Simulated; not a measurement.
# Au2Lu, r2SCAN: a self-consistent calculation at fixed positions

Program: an electronic-structure code (development build), plane waves with its own PAW datasets. The cell is a crystal's, with a point defect. It was generated, and needn't be a real material.

## Input

Lengths are in Å, energies in eV and positions fractional. Keys for the starting density, mixing and convergence are left out.

```yaml
crystal:
  lattice:
    - [6.926963, -0.016252, 0.097084]
    - [-0.008126, 3.569957, 0.006427]
    - [0.048542, 0.006427, 3.529482]
  atoms:
    - { symbol: Au, position: [0.977718, 0.019008, 0.030767] }
    - { symbol: Au, position: [0.461107, 0.984142, 0.014527] }
    - { symbol: Lu, position: [0.697315, 0.505162, 0.485118] }
kpoints:
  mp_grid: { grid: [3, 5, 5], shift: [0.5, 0.5, 0.5] }
magnetization:
  spin_polarized: false
scf:
  occupations: { method: fermi_dirac, width: 0.026 }
  lower_state_search: "off"
hamiltonian:
  pseudopotentials: { kind: paw }
  xc: r2scan
basis:
  ecutwfc: 500
```

## Result

- Free energy: -41071.7174 eV per cell, -13690.5725 eV per atom (its zero depends on the PAW datasets)
- Energy extrapolated to zero smearing: -41071.7160 eV per cell
- Valence electrons: 63
- k-points at the start of the run: 38
- Spin: not polarised

Electrons near each atom are the smooth valence density's integral over a sphere (radii in Å: Au 1.40, Lu 1.40). The spheres may overlap, only waves up to 11 Å⁻¹ are summed, and the values aren't ionic charges.

| Atom | Electrons |
|---|---|
| Au 1 | 17.72 |
| Au 2 | 17.78 |
| Lu 3 | 22.71 |

Long-wave Fourier components of the smooth valence density, as its integral over the cell times exp(-iG·r), in electrons:

| h k l | d, Å | Re | Im |
|---|---|---|---|
| 1 0 0 | 6.925 | -7.06 | 19.8 |
| 0 1 0 | 3.570 | 7.95 | 0.35 |
| 0 0 1 | 3.528 | 7.75 | -5.55 |
| 2 0 0 | 3.462 | 9.73 | -1.56 |
| 1 0 1 | 3.180 | 7.42 | -18.5 |
| 1 -1 0 | 3.179 | 5.98 | -14.9 |
| 1 1 0 | 3.167 | 5.89 | -20.6 |
| 1 0 -1 | 3.109 | 4.06 | -16.8 |
| 0 1 1 | 2.514 | 34.3 | -2.00 |
| 2 0 1 | 2.506 | 29.9 | 15.1 |
| 0 1 -1 | 2.505 | 34.4 | 0.66 |
| 2 -1 0 | 2.491 | 29.6 | 17.2 |
| 2 1 0 | 2.480 | 29.8 | 15.8 |
| 2 0 -1 | 2.438 | 28.9 | 17.5 |

This state isn't known to be the ground state.
